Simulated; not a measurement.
# Sc2Te2, a composed functional: a self-consistent calculation at fixed positions

Program: an electronic-structure code (development build), plane waves with its own PAW datasets. The cell is strained, with displaced atoms. It was generated, and needn't be a real material.

## Input

Lengths are in Å, energies in eV and positions fractional. Keys for the starting density, mixing and convergence are left out.

```yaml
crystal:
  lattice:
    - [4.125218, -0.103784, -0.082673]
    - [-2.152488, 3.655445, 0.062928]
    - [-0.13508, 0.040737, 6.899328]
  atoms:
    - { symbol: Sc, position: [0.998617, 0.005415, 0.994885] }
    - { symbol: Sc, position: [0.996493, 0.012423, 0.492745] }
    - { symbol: Te, position: [0.331139, 0.661818, 0.25058] }
    - { symbol: Te, position: [0.673529, 0.31279, 0.742059] }
kpoints:
  mp_grid: { grid: [5, 5, 3], shift: [0.5, 0.5, 0.0] }
magnetization:
  spin_polarized: false
scf:
  occupations: { method: fermi_dirac, width: 0.1298 }
  lower_state_search: "off"
hamiltonian:
  pseudopotentials: { kind: paw }
  xc: { exchange: { rpw86: 0.53, rpbe: 0.47 }, correlation: pbesol }
basis:
  ecutwfc: 420
```

## Result

- Free energy: -18351.1227 eV per cell, -4587.7807 eV per atom (its zero depends on the PAW datasets)
- Energy extrapolated to zero smearing: -18351.0271 eV per cell
- Valence electrons: 54
- k-points at the start of the run: 38
- Spin: not polarised

Electrons near each atom are the smooth valence density's integral over a sphere (radii in Å: Sc 1.40, Te 1.40). The spheres may overlap, only waves up to 11 Å⁻¹ are summed, and the values aren't ionic charges.

| Atom | Electrons |
|---|---|
| Sc 1 | 9.55 |
| Sc 2 | 9.60 |
| Te 3 | 14.32 |
| Te 4 | 14.31 |

Long-wave Fourier components of the smooth valence density, as its integral over the cell times exp(-iG·r), in electrons:

| h k l | d, Å | Re | Im |
|---|---|---|---|
| 0 0 1 | 6.895 | -0.76 | -0.15 |
| 1 -1 0 | 3.655 | 2.32 | 2.25 |
| 0 1 0 | 3.600 | 4.68 | -1.63 |
| 1 0 0 | 3.501 | 4.18 | 0.37 |
| 0 0 2 | 3.447 | -7.14 | 0.12 |
| 1 -1 -1 | 3.284 | -16.4 | 1.64 |
| 0 1 1 | 3.205 | 17.9 | 2.06 |
| 0 1 -1 | 3.178 | -17.3 | -0.60 |
| 1 -1 1 | 3.177 | 16.6 | -1.67 |
| 1 0 -1 | 3.158 | 17.5 | -0.66 |
| 1 0 1 | 3.087 | -16.7 | -0.32 |
| 1 -1 -2 | 2.559 | 20.6 | -1.43 |
| 0 1 2 | 2.503 | 17.0 | 1.03 |
| 1 0 -2 | 2.492 | 17.2 | -1.07 |

This state isn't known to be the ground state.
